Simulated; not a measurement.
# PdRb2Cl6, PBE: a self-consistent calculation at fixed positions

Program: an electronic-structure code (development build), plane waves with its own PAW datasets. The cell is strained, with displaced atoms. It was generated, and needn't be a real material.

## Input

Lengths are in Å, energies in eV and positions fractional. Keys for the starting density, mixing and convergence are left out.

```yaml
crystal:
  lattice:
    - [-0.00064, 5.080597, 5.102382]
    - [5.066212, 0.048157, 5.053585]
    - [5.071763, 5.03735, 0.042606]
  atoms:
    - { symbol: Pd, position: [0.052274, 0.990048, 0.94987] }
    - { symbol: Rb, position: [0.2352, 0.254153, 0.274217] }
    - { symbol: Rb, position: [0.793774, 0.762197, 0.693397] }
    - { symbol: Cl, position: [0.756598, 0.240882, 0.200421] }
    - { symbol: Cl, position: [0.211416, 0.756896, 0.270528] }
    - { symbol: Cl, position: [0.245525, 0.711431, 0.781436] }
    - { symbol: Cl, position: [0.77177, 0.237115, 0.780313] }
    - { symbol: Cl, position: [0.215481, 0.259364, 0.777433] }
    - { symbol: Cl, position: [0.749233, 0.818903, 0.192119] }
kpoints:
  mp_grid: { grid: [3, 3, 3], shift: [0.0, 0.5, 0.0] }
magnetization:
  spin_polarized: false
scf:
  occupations: { method: fermi_dirac }
  lower_state_search: "off"
hamiltonian:
  pseudopotentials: { kind: paw }
  xc: pbe
basis:
  ecutwfc: 420
```

## Result

- Free energy: -19993.6882 eV per cell, -2221.5209 eV per atom (its zero depends on the PAW datasets)
- Energy extrapolated to zero smearing: -19993.6744 eV per cell
- Valence electrons: 78
- k-points at the start of the run: 14
- Spin: not polarised

Electrons near each atom are the smooth valence density's integral over a sphere (radii in Å: Pd 1.40, Rb 1.40, Cl 1.28). The spheres may overlap, only waves up to 11 Å⁻¹ are summed, and the values aren't ionic charges.

| Atom | Electrons |
|---|---|
| Pd 1 | 17.35 |
| Rb 2 | 7.44 |
| Rb 3 | 7.45 |
| Cl 4 | 6.11 |
| Cl 5 | 6.16 |
| Cl 6 | 6.20 |
| Cl 7 | 6.19 |
| Cl 8 | 6.24 |
| Cl 9 | 6.14 |

Long-wave Fourier components of the smooth valence density, as the integral over the cell of the density times exp(-iG·r), in electrons:

| h k l | d, Å | Re | Im |
|---|---|---|---|
| 1 0 0 | 5.871 | 21.3 | -4.97 |
| 1 1 1 | 5.870 | 19.9 | 0.82 |
| 0 0 1 | 5.804 | 17.8 | 4.79 |
| 0 1 0 | 5.796 | 17.7 | 0.31 |
| 0 1 1 | 5.069 | 12.4 | -0.50 |
| 1 1 0 | 5.056 | 13.1 | 1.62 |
| 1 0 1 | 5.034 | 12.7 | 3.58 |
| 2 1 1 | 3.600 | 14.1 | -3.61 |
| 1 0 -1 | 3.582 | 11.3 | -7.35 |
| 1 2 1 | 3.578 | 15.1 | -0.67 |
| 1 1 2 | 3.574 | 14.0 | 5.73 |
| 1 -1 0 | 3.570 | 13.0 | -1.31 |
| 0 1 -1 | 3.536 | 14.2 | -2.90 |
| 2 1 0 | 3.064 | 6.98 | -5.32 |

This state isn't known to be the ground state.
